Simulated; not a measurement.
# Bi2O4I3SmCa2H2, PBE: a self-consistent calculation at fixed positions

Program: an electronic-structure code (development build), plane waves with its own PAW datasets. The cell is a stack of two films. It was generated, and needn't be a real material.

## Input

Lengths are in Å, energies in eV and positions fractional. Keys for the starting density, mixing and convergence are left out.

```yaml
crystal:
  lattice:
    - [3.919361, 0.021905, -0.000229]
    - [0.047642, 8.715963, -0.142985]
    - [-0.000472, -0.135395, 8.152089]
  atoms:
    - { symbol: Bi, position: [0.946107, 0.765035, 0.108362] }
    - { symbol: Bi, position: [0.928469, 0.295951, 0.111477] }
    - { symbol: O, position: [0.358578, 0.864395, 0.142111] }
    - { symbol: O, position: [0.905136, 0.873423, 0.372362] }
    - { symbol: O, position: [0.41255, 0.204821, 0.139288] }
    - { symbol: O, position: [0.943755, 0.166871, 0.368653] }
    - { symbol: I, position: [0.397083, 0.549211, 0.342205] }
    - { symbol: Sm, position: [0.450644, 0.025847, 0.351373] }
    - { symbol: Ca, position: [0.666512, 0.159197, 0.87796] }
    - { symbol: Ca, position: [0.212448, 0.756297, 0.612987] }
    - { symbol: H, position: [0.19331, 0.953045, 0.883641] }
    - { symbol: H, position: [0.735254, 0.93595, 0.62582] }
    - { symbol: I, position: [0.680525, 0.640257, 0.860551] }
    - { symbol: I, position: [0.14737, 0.250457, 0.625622] }
kpoints:
  mp_grid: { grid: [5, 2, 3], shift: [0.0, 0.5, 0.0] }
magnetization:
  spin_polarized: false
scf:
  occupations: { method: fermi_dirac }
  lower_state_search: "off"
hamiltonian:
  pseudopotentials: { kind: paw }
  xc: pbe
basis:
  ecutwfc: 420
```

## Result

- Free energy: -61505.9876 eV per cell, -4393.2848 eV per atom (its zero depends on the PAW datasets)
- Energy extrapolated to zero smearing: -61505.5911 eV per cell
- Valence electrons: 143
- k-points at the start of the run: 15
- Spin: not polarised

Electrons near each atom are the smooth valence density's integral over a sphere (radii in Å: Bi 1.40, O 0.95, I 1.40, Sm 1.40, Ca 1.40, H 0.66). The spheres may overlap, only waves up to 11 Å⁻¹ are summed, and the values aren't ionic charges.

| Atom | Electrons |
|---|---|
| Bi 1 | 13.23 |
| Bi 2 | 12.99 |
| O 3 | 5.82 |
| O 4 | 5.61 |
| O 5 | 5.74 |
| O 6 | 5.60 |
| I 7 | 15.16 |
| Sm 8 | 13.86 |
| Ca 9 | 8.72 |
| Ca 10 | 8.46 |
| H 11 | 0.58 |
| H 12 | 0.59 |
| I 13 | 15.35 |
| I 14 | 15.16 |

Long-wave Fourier components of the smooth valence density, as its integral over the cell times exp(-iG·r), in electrons:

| h k l | d, Å | Re | Im |
|---|---|---|---|
| 0 1 0 | 8.712 | 6.26 | -0.70 |
| 0 0 1 | 8.149 | 1.56 | -22.7 |
| 0 1 -1 | 6.052 | -7.50 | 14.1 |
| 0 1 1 | 5.856 | -4.64 | -3.55 |
| 0 2 0 | 4.356 | -30.0 | -17.7 |
| 0 0 2 | 4.074 | -8.25 | 2.29 |
| 1 0 0 | 3.919 | 0.24 | -4.36 |
| 0 2 -1 | 3.895 | -26.9 | 14.7 |
| 0 2 1 | 3.790 | -5.82 | -15.4 |
| 0 1 -2 | 3.738 | 12.2 | 0.40 |
| 0 1 2 | 3.645 | -8.95 | -2.51 |
| 1 1 0 | 3.589 | -2.98 | -8.20 |
| 1 -1 0 | 3.559 | 5.65 | 4.84 |
| 1 0 1 | 3.532 | -4.80 | 28.4 |

This state isn't known to be the ground state.
